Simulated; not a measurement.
# Bi3Al12Sb, a composed functional: a self-consistent calculation at fixed positions

Program: an electronic-structure code (development build), plane waves with its own PAW datasets. The cell is a crystal's, with a point defect. It was generated, and needn't be a real material.

## Input

Lengths are in Å, energies in eV and positions fractional. Keys for the starting density, mixing and convergence are left out.

```yaml
crystal:
  lattice:
    - [5.784226, -0.01899, -0.065777]
    - [2.924171, -10.047694, -0.09524]
    - [1.094601, -0.039387, -5.795763]
  atoms:
    - { symbol: Bi, position: [0.298302, 0.290974, 0.188274] }
    - { symbol: Bi, position: [0.519849, 0.720072, 0.19842] }
    - { symbol: Al, position: [0.276191, 0.980673, 0.000723] }
    - { symbol: Bi, position: [0.778111, 0.006551, 0.886375] }
    - { symbol: Al, position: [0.616446, 0.012875, 0.361845] }
    - { symbol: Al, position: [0.83549, 0.228048, 0.070185] }
    - { symbol: Al, position: [0.075999, 0.751658, 0.091113] }
    - { symbol: Al, position: [0.437641, 0.264231, 0.669396] }
    - { symbol: Al, position: [0.749758, 0.737204, 0.663893] }
    - { symbol: Al, position: [0.034229, 0.146898, 0.508422] }
    - { symbol: Al, position: [0.131749, 0.856113, 0.547035] }
    - { symbol: Al, position: [0.847343, 0.469287, 0.408359] }
    - { symbol: Al, position: [0.311365, 0.522289, 0.432741] }
    - { symbol: Al, position: [0.968902, 0.491005, 0.963092] }
    - { symbol: Al, position: [0.440383, 0.512456, 0.931243] }
    - { symbol: Sb, position: [0.092645, 0.390285, 0.660207] }
kpoints:
  mp_grid: { grid: [4, 2, 3], shift: [0.0, 0.5, 0.5] }
magnetization:
  spin_polarized: false
scf:
  occupations: { method: fermi_dirac }
  lower_state_search: "off"
hamiltonian:
  pseudopotentials: { kind: paw }
  xc:
    exchange: { pbe: { weight: 1.0, kappa: 0.611, mu: 0.1818 } }
    correlation: { pbe: { weight: 1.0, beta: 0.0794 } }
basis:
  ecutwfc: 420
```

## Result

- Free energy: -49731.2562 eV per cell, -3108.2035 eV per atom (its zero depends on the PAW datasets)
- Energy extrapolated to zero smearing: -49731.1233 eV per cell
- Valence electrons: 96
- k-points at the start of the run: 12
- Spin: not polarised

Electrons near each atom are the smooth valence density's integral over a sphere (radii in Å: Bi 1.40, Al 1.40, Sb 1.40). The spheres may overlap, only waves up to 11 Å⁻¹ are summed, and the values aren't ionic charges.

| Atom | Electrons |
|---|---|
| Bi 1 | 13.04 |
| Bi 2 | 12.96 |
| Al 3 | 1.82 |
| Bi 4 | 12.99 |
| Al 5 | 1.80 |
| Al 6 | 1.90 |
| Al 7 | 1.91 |
| Al 8 | 2.51 |
| Al 9 | 1.76 |
| Al 10 | 1.90 |
| Al 11 | 1.90 |
| Al 12 | 2.38 |
| Al 13 | 2.25 |
| Al 14 | 2.76 |
| Al 15 | 1.94 |
| Sb 16 | 14.24 |

Long-wave Fourier components of the smooth valence density, as its integral over the cell times exp(-iG·r), in electrons:

| h k l | d, Å | Re | Im |
|---|---|---|---|
| 0 1 0 | 10.037 | -5.16 | -9.35 |
| 0 0 1 | 5.783 | 9.64 | -4.21 |
| 1 1 0 | 5.464 | -17.6 | 5.30 |
| 1 0 0 | 5.452 | -0.27 | -5.97 |
| 0 1 1 | 5.037 | 17.5 | 7.15 |
| 0 2 0 | 5.019 | -4.61 | 12.3 |
| 0 1 -1 | 4.984 | 3.66 | -0.26 |
| 1 1 1 | 4.420 | -5.38 | 5.17 |
| 1 0 1 | 4.395 | -17.0 | 28.3 |
| 1 2 0 | 4.335 | 27.7 | 26.7 |
| 1 -1 0 | 4.318 | 10.9 | 29.2 |
| 0 2 1 | 3.814 | -7.02 | 17.2 |
| 0 2 -1 | 3.767 | 8.01 | -27.9 |
| 1 2 1 | 3.767 | 0.04 | -0.59 |

This state isn't known to be the ground state.
